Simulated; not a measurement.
# SnKN3, r2SCAN: a self-consistent calculation at fixed positions

Program: an electronic-structure code (development build), plane waves with its own PAW datasets. The cell is a known structure type with other elements put in, at an estimated volume. It was generated, and needn't be a real material.

## Input

Lengths are in Å, energies in eV and positions fractional. Keys for the starting density, mixing and convergence are left out.

```yaml
crystal:
  lattice:
    - [4.108333, 0.0, 0.0]
    - [0.0, 4.108333, 0.0]
    - [0.0, 0.0, 4.108333]
  atoms:
    - { symbol: Sn, position: [0.0, 0.0, 0.0] }
    - { symbol: K, position: [0.5, 0.5, 0.5] }
    - { symbol: "N", position: [0.5, 0.0, 0.0] }
    - { symbol: "N", position: [0.0, 0.5, 0.0] }
    - { symbol: "N", position: [0.0, 0.0, 0.5] }
kpoints:
  mp_grid: { grid: [5, 5, 5], shift: [0.0, 0.0, 0.0] }
magnetization:
  spin_polarized: false
scf:
  occupations: { method: cold, width: 0.0131 }
  lower_state_search: "off"
hamiltonian:
  pseudopotentials: { kind: paw }
  xc: r2scan
basis:
  ecutwfc: 500
```

## Result

- Free energy: -8728.3609 eV per cell, -1745.6722 eV per atom (its zero depends on the PAW datasets)
- Energy extrapolated to zero smearing: -8728.3608 eV per cell
- Valence electrons: 38
- k-points at the start of the run: 10
- Spin: not polarised

Electrons near each atom are the smooth valence density's integral over a sphere (radii in Å: Sn 1.40, K 1.40, N 1.02). The spheres may overlap, only waves up to 11 Å⁻¹ are summed, and the values aren't ionic charges.

| Atom | Electrons |
|---|---|
| Sn 1 | 13.02 |
| K 2 | 7.93 |
| N 3 | 4.68 |
| N 4 | 4.68 |
| N 5 | 4.68 |

Long-wave Fourier components of the smooth valence density, as its integral over the cell times exp(-iG·r), in electrons:

| h k l | d, Å | Re | Im |
|---|---|---|---|
| 0 0 1 | 4.108 | 7.71 | 0.00 |
| 0 1 0 | 4.108 | 7.71 | 0.00 |
| 1 0 0 | 4.108 | 7.71 | 0.00 |
| 0 1 1 | 2.905 | 9.47 | 0.00 |
| 0 1 -1 | 2.905 | 9.47 | 0.00 |
| 1 0 1 | 2.905 | 9.47 | 0.00 |
| 1 0 -1 | 2.905 | 9.47 | 0.00 |
| 1 1 0 | 2.905 | 9.47 | 0.00 |
| 1 -1 0 | 2.905 | 9.47 | 0.00 |
| 1 1 1 | 2.372 | -5.25 | 0.00 |
| 1 1 -1 | 2.372 | -5.25 | 0.00 |
| 1 -1 1 | 2.372 | -5.25 | 0.00 |
| 1 -1 -1 | 2.372 | -5.25 | 0.00 |
| 0 0 2 | 2.054 | 15.0 | 0.00 |

This state isn't known to be the ground state.
